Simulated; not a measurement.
# Co2O6Y2, PBE +U: a self-consistent calculation at fixed positions

Program: an electronic-structure code (development build), plane waves with its own PAW datasets. The cell is a known structure type with other elements put in, at an estimated volume. It was generated, and needn't be a real material.

## Input

Lengths are in Å, energies in eV and positions fractional. Keys for the starting density, mixing and convergence are left out.

```yaml
crystal:
  lattice:
    - [3.82277838, 0.0, 0.0]
    - [0.0, 3.82277838, 0.0]
    - [0.0, 0.0, 7.64555677]
  atoms:
    - { symbol: Co, position: [0.0, 0.0, 0.0], spin: 4.0 }
    - { symbol: Co, position: [0.0, 0.0, 0.5], spin: 4.0 }
    - { symbol: O, position: [0.5, 0.0, 0.0] }
    - { symbol: O, position: [0.5, 0.0, 0.5] }
    - { symbol: O, position: [0.0, 0.5, 0.0] }
    - { symbol: O, position: [0.0, 0.5, 0.5] }
    - { symbol: O, position: [0.0, 0.0, 0.25] }
    - { symbol: O, position: [0.0, 0.0, 0.75] }
    - { symbol: "Y", position: [0.5, 0.5, 0.25] }
    - { symbol: "Y", position: [0.5, 0.5, 0.75] }
kpoints:
  mp_grid: { grid: [5, 5, 3], shift: [0.5, 0.5, 0.0] }
magnetization:
  spin_polarized: true
scf:
  occupations: { method: gaussian, width: 0.093 }
hamiltonian:
  pseudopotentials: { kind: paw }
  xc: pbe
  hubbard:
    projectors: all-electron-ortho-atomic
    sites: [{ species: Co, l: d, u_eff: 2.46 }]
basis:
  ecutwfc: 420
```

## Result

- Free energy: -21356.9066 eV per cell, -2135.6907 eV per atom (its zero depends on the PAW datasets)
- Energy extrapolated to zero smearing: -21356.9066 eV per cell
- Valence electrons: 92
- k-points at the start of the run: 38 (the crystal's symmetry wasn't imposed)
- Spin: collinear, with every site's spin moment under 0.01 μB

Electrons near each atom are the smooth valence density's integral over a sphere (radii in Å: Co 1.39, O 0.95, Y 1.40). The spheres may overlap, only waves up to 11 Å⁻¹ are summed, and the values aren't ionic charges.

| Atom | Electrons |
|---|---|
| Co 1 | 17.79 |
| Co 2 | 17.79 |
| O 3 | 5.68 |
| O 4 | 5.68 |
| O 5 | 5.68 |
| O 6 | 5.68 |
| O 7 | 5.68 |
| O 8 | 5.68 |
| Y 9 | 8.59 |
| Y 10 | 8.59 |

Long-wave Fourier components of the smooth valence density, as the integral over the cell of the density times exp(-iG·r), in electrons:

| h k l | d, Å | Re | Im |
|---|---|---|---|
| 0 0 2 | 3.823 | 24.6 | 0.00 |
| 0 1 0 | 3.823 | 24.6 | 0.00 |
| 1 0 0 | 3.823 | 24.6 | 0.00 |
| 0 1 2 | 2.703 | 24.2 | 0.00 |
| 0 1 -2 | 2.703 | 24.2 | 0.00 |
| 1 0 2 | 2.703 | 24.2 | 0.00 |
| 1 0 -2 | 2.703 | 24.2 | 0.00 |
| 1 1 0 | 2.703 | 24.3 | 0.00 |
| 1 -1 0 | 2.703 | 24.2 | 0.00 |
| 1 1 2 | 2.207 | -6.69 | 0.00 |
| 1 1 -2 | 2.207 | -6.69 | 0.00 |
| 1 -1 2 | 2.207 | -6.69 | 0.00 |
| 1 -1 -2 | 2.207 | -6.69 | 0.00 |
| 0 0 4 | 1.911 | 40.3 | 0.00 |

This state isn't known to be the ground state.
